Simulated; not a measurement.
# K3Yb, RPBE +U: a self-consistent calculation at fixed positions

Program: an electronic-structure code (development build), plane waves with its own PAW datasets. The cell is a known structure type with other elements put in, at an estimated volume. It was generated, and needn't be a real material.

## Input

Lengths are in Å, energies in eV and positions fractional. Keys for the starting density, mixing and convergence are left out.

```yaml
crystal:
  lattice:
    - [5.200694, 0.0, 0.0]
    - [0.0, 5.200694, 0.0]
    - [0.0, 0.0, 5.200694]
  atoms:
    - { symbol: K, position: [0.0, 0.5, 0.5] }
    - { symbol: K, position: [0.5, 0.0, 0.5] }
    - { symbol: K, position: [0.5, 0.5, 0.0] }
    - { symbol: Yb, position: [0.0, 0.0, 0.0] }
kpoints:
  mp_grid: { grid: [4, 4, 4], shift: [0.0, 0.0, 0.0] }
magnetization:
  spin_polarized: false
scf:
  occupations: { method: fermi_dirac, width: 0.0201 }
hamiltonian:
  pseudopotentials: { kind: paw }
  xc: rpbe
  hubbard:
    projectors: all-electron-ortho-atomic
    sites: [{ species: Yb, l: f, u_eff: 5.33 }]
basis:
  ecutwfc: 420
```

## Result

- Free energy: -18430.0109 eV per cell, -4607.5027 eV per atom (its zero depends on the PAW datasets)
- Energy extrapolated to zero smearing: -18430.0066 eV per cell
- Valence electrons: 51
- k-points at the start of the run: 10
- Spin: not polarised

Electrons near each atom are the smooth valence density's integral over a sphere (radii in Å: K 1.40, Yb 1.40). The spheres may overlap, only waves up to 11 Å⁻¹ are summed, and the values aren't ionic charges.

| Atom | Electrons |
|---|---|
| K 1 | 7.92 |
| K 2 | 7.92 |
| K 3 | 7.92 |
| Yb 4 | 22.08 |

Eigenvalues of the Hubbard occupation matrices (for one spin):

- Yb 4 4f: 1.00 1.00 1.00 1.00 1.00 1.00 1.00

Long-wave Fourier components of the smooth valence density, as its integral over the cell times exp(-iG·r), in electrons:

| h k l | d, Å | Re | Im |
|---|---|---|---|
| 0 0 1 | 5.201 | 13.6 | 0.00 |
| 0 1 0 | 5.201 | 13.6 | 0.00 |
| 1 0 0 | 5.201 | 13.6 | 0.00 |
| 0 1 1 | 3.677 | 12.4 | 0.00 |
| 0 1 -1 | 3.677 | 12.4 | 0.00 |
| 1 0 1 | 3.677 | 12.4 | 0.00 |
| 1 0 -1 | 3.677 | 12.4 | 0.00 |
| 1 1 0 | 3.677 | 12.4 | 0.00 |
| 1 -1 0 | 3.677 | 12.4 | 0.00 |
| 1 1 1 | 3.003 | 31.5 | 0.00 |
| 1 1 -1 | 3.003 | 31.5 | 0.00 |
| 1 -1 1 | 3.003 | 31.5 | 0.00 |
| 1 -1 -1 | 3.003 | 31.5 | 0.00 |
| 0 0 2 | 2.600 | 28.3 | 0.00 |

This state isn't known to be the ground state.
